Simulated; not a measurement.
# Si3O6, a composed functional: a self-consistent calculation at fixed positions

Program: an electronic-structure code (development build), plane waves with its own PAW datasets. The cell matches entry 9009666 of the Crystallography Open Database, at 1.012 times its volume per atom.

## Input

Lengths are in Å, energies in eV and positions fractional. Keys for the starting density, mixing and convergence are left out.

```yaml
crystal:
  lattice:
    - [4.934796, 0.0, 0.0]
    - [-2.467398, 4.273661, 0.0]
    - [0.0, 0.0, 5.430002]
  atoms:
    - { symbol: Si, position: [0.5303, 0.0, 0.33333] }
    - { symbol: Si, position: [0.0, 0.5303, 0.66666] }
    - { symbol: Si, position: [0.4697, 0.4697, 0.0] }
    - { symbol: O, position: [0.1462, 0.4142, 0.881] }
    - { symbol: O, position: [0.5858, 0.732, 0.21433] }
    - { symbol: O, position: [0.268, 0.8538, 0.54767] }
    - { symbol: O, position: [0.4142, 0.1462, 0.119] }
    - { symbol: O, position: [0.732, 0.5858, 0.78567] }
    - { symbol: O, position: [0.8538, 0.268, 0.45233] }
kpoints:
  mp_grid: { grid: [4, 4, 4], shift: [0.0, 0.0, 0.0] }
magnetization:
  spin_polarized: false
scf:
  occupations: { method: cold, width: 0.2885 }
  lower_state_search: "off"
hamiltonian:
  pseudopotentials: { kind: paw }
  xc:
    exchange: { pbe: { weight: 1.0, kappa: 0.565, mu: 0.2323 } }
    correlation: { pbe: { weight: 1.0, beta: 0.041 } }
basis:
  ecutwfc: 420
```

## Result

- Free energy: -5337.4015 eV per cell, -593.0446 eV per atom (its zero depends on the PAW datasets)
- Energy extrapolated to zero smearing: -5337.4015 eV per cell
- Valence electrons: 48
- k-points at the start of the run: 13
- Spin: not polarised

Electrons near each atom are the smooth valence density's integral over a sphere (radii in Å: Si 1.40, O 0.95). The spheres may overlap, only waves up to 11 Å⁻¹ are summed, and the values aren't ionic charges.

| Atom | Electrons |
|---|---|
| Si 1 | 7.34 |
| Si 2 | 7.34 |
| Si 3 | 7.34 |
| O 4 | 5.98 |
| O 5 | 5.98 |
| O 6 | 5.98 |
| O 7 | 5.98 |
| O 8 | 5.98 |
| O 9 | 5.98 |

Long-wave Fourier components of the smooth valence density, as its integral over the cell times exp(-iG·r), in electrons:

| h k l | d, Å | Re | Im |
|---|---|---|---|
| 0 1 0 | 4.274 | -5.55 | 0.00 |
| 1 0 0 | 4.274 | -5.55 | 0.00 |
| 1 -1 0 | 4.274 | -5.55 | 0.00 |
| 0 1 1 | 3.358 | -6.77 | -11.7 |
| 0 1 -1 | 3.358 | -3.97 | 6.88 |
| 1 0 1 | 3.358 | -3.97 | 6.88 |
| 1 0 -1 | 3.358 | -6.77 | -11.7 |
| 1 -1 1 | 3.358 | 13.5 | 0.00 |
| 1 -1 -1 | 3.358 | 7.95 | 0.00 |
| 2 -1 0 | 2.467 | -5.19 | 9.36 |
| 1 1 0 | 2.467 | -5.19 | -9.36 |
| 1 -2 0 | 2.467 | -5.19 | -9.36 |
| 0 1 2 | 2.292 | 7.79 | -13.5 |
| 0 1 -2 | 2.292 | 0.90 | 1.57 |

This state isn't known to be the ground state.
